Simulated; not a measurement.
# F4Cr2, PBEsol: a self-consistent calculation at fixed positions

Program: an electronic-structure code (development build), plane waves with its own PAW datasets. The cell is a known structure type with other elements put in, at an estimated volume. It was generated, and needn't be a real material.

## Input

Lengths are in Å, energies in eV and positions fractional. Keys for the starting density, mixing and convergence are left out.

```yaml
crystal:
  lattice:
    - [0.0, 2.73809, 0.0]
    - [3.705987, -1.369045, 0.0]
    - [-0.554576, 1.369045, -5.576904]
  atoms:
    - { symbol: F, position: [0.6017, 0.8029, 0.5995] }
    - { symbol: F, position: [0.3983, 0.1971, 0.4005] }
    - { symbol: F, position: [0.1437, 0.2586, 0.9712] }
    - { symbol: F, position: [0.8563, 0.7414, 0.0288] }
    - { symbol: Cr, position: [0.8426, 0.3894, 0.7042] }
    - { symbol: Cr, position: [0.1574, 0.6106, 0.2958] }
kpoints:
  mp_grid: { grid: [7, 5, 3], shift: [0.5, 0.5, 0.0] }
magnetization:
  spin_polarized: false
scf:
  occupations: { method: cold, width: 0.0157 }
  lower_state_search: "off"
hamiltonian:
  pseudopotentials: { kind: paw }
  xc: pbesol
basis:
  ecutwfc: 420
```

## Result

- Free energy: -9895.3935 eV per cell, -1649.2322 eV per atom (its zero depends on the PAW datasets)
- Energy extrapolated to zero smearing: -9895.3935 eV per cell
- Valence electrons: 56
- k-points at the start of the run: 53
- Spin: not polarised

Electrons near each atom are the smooth valence density's integral over a sphere (radii in Å: F 0.96, Cr 1.40). The spheres may overlap, only waves up to 11 Å⁻¹ are summed, and the values aren't ionic charges.

| Atom | Electrons |
|---|---|
| F 1 | 6.71 |
| F 2 | 6.71 |
| F 3 | 6.71 |
| F 4 | 6.71 |
| Cr 5 | 13.42 |
| Cr 6 | 13.42 |

Long-wave Fourier components of the smooth valence density, as its integral over the cell times exp(-iG·r), in electrons:

| h k l | d, Å | Re | Im |
|---|---|---|---|
| 0 0 1 | 5.577 | -4.55 | 0.00 |
| 0 1 0 | 3.688 | -12.9 | 0.00 |
| 0 1 -1 | 3.227 | -7.06 | 0.00 |
| 0 1 1 | 2.945 | 8.09 | 0.00 |
| 0 0 2 | 2.788 | -1.83 | 0.00 |
| 1 0 0 | 2.521 | 7.33 | 0.00 |
| 1 -1 1 | 2.521 | 7.33 | 0.00 |
| 1 -1 0 | 2.483 | -5.47 | 0.00 |
| 1 0 1 | 2.483 | -5.47 | 0.00 |
| 0 1 -2 | 2.338 | 4.42 | 0.00 |
| 1 0 -1 | 2.147 | 21.6 | 0.00 |
| 1 -1 2 | 2.147 | 21.6 | 0.00 |
| 0 1 2 | 2.125 | 15.1 | 0.00 |
| 1 0 2 | 2.079 | 9.62 | 0.00 |

This state isn't known to be the ground state.
